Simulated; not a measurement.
# V2Na2Sb2, PBE: a self-consistent calculation at fixed positions

Program: an electronic-structure code (development build), plane waves with its own PAW datasets. The cell is a known structure type with other elements put in, then strained and with its atoms displaced. It was generated, and needn't be a real material.

## Input

Lengths are in Å, energies in eV and positions fractional. Keys for the starting density, mixing and convergence are left out.

```yaml
crystal:
  lattice:
    - [4.688475, 0.025992, 0.048553]
    - [0.025992, 4.706447, -0.089019]
    - [0.079722, -0.146165, 7.843472]
  atoms:
    - { symbol: V, position: [0.021488, 0.949873, 0.032563] }
    - { symbol: V, position: [0.477389, 0.497588, 0.025094] }
    - { symbol: Na, position: [0.544399, 0.983609, 0.64367] }
    - { symbol: Na, position: [0.0072, 0.454521, 0.346727] }
    - { symbol: Sb, position: [0.536069, 0.009414, 0.21449] }
    - { symbol: Sb, position: [0.085911, 0.517606, 0.776107] }
kpoints:
  mp_grid: { grid: [4, 4, 3], shift: [0.0, 0.0, 0.5] }
magnetization:
  spin_polarized: false
scf:
  occupations: { method: fermi_dirac }
  lower_state_search: "off"
hamiltonian:
  pseudopotentials: { kind: paw }
  xc: pbe
basis:
  ecutwfc: 420
```

## Result

- Free energy: -21765.4591 eV per cell, -3627.5765 eV per atom (its zero depends on the PAW datasets)
- Energy extrapolated to zero smearing: -21765.3192 eV per cell
- Valence electrons: 74
- k-points at the start of the run: 26
- Spin: not polarised

Electrons near each atom are the smooth valence density's integral over a sphere (radii in Å: V 1.40, Na 1.40, Sb 1.40). The spheres may overlap, only waves up to 11 Å⁻¹ are summed, and the values aren't ionic charges.

| Atom | Electrons |
|---|---|
| V 1 | 11.79 |
| V 2 | 11.78 |
| Na 3 | 8.18 |
| Na 4 | 8.23 |
| Sb 5 | 13.24 |
| Sb 6 | 13.11 |

Long-wave Fourier components of the smooth valence density, as its integral over the cell times exp(-iG·r), in electrons:

| h k l | d, Å | Re | Im |
|---|---|---|---|
| 0 0 1 | 7.838 | 19.0 | -4.47 |
| 0 1 0 | 4.704 | -0.24 | 2.38 |
| 1 0 0 | 4.688 | -1.04 | -4.64 |
| 0 1 -1 | 4.102 | 3.10 | 14.1 |
| 1 0 1 | 4.060 | 4.90 | 3.51 |
| 1 0 -1 | 3.986 | -6.24 | -11.7 |
| 0 1 1 | 3.968 | -3.93 | -6.40 |
| 0 0 2 | 3.919 | -6.02 | -8.38 |
| 1 1 0 | 3.340 | -13.0 | 11.2 |
| 1 -1 0 | 3.301 | -14.5 | 7.71 |
| 1 -1 1 | 3.088 | 16.8 | -6.26 |
| 1 1 -1 | 3.086 | 25.7 | 5.93 |
| 0 1 -2 | 3.068 | -2.51 | 22.2 |
| 1 1 1 | 3.059 | 16.3 | 3.03 |

This state isn't known to be the ground state.
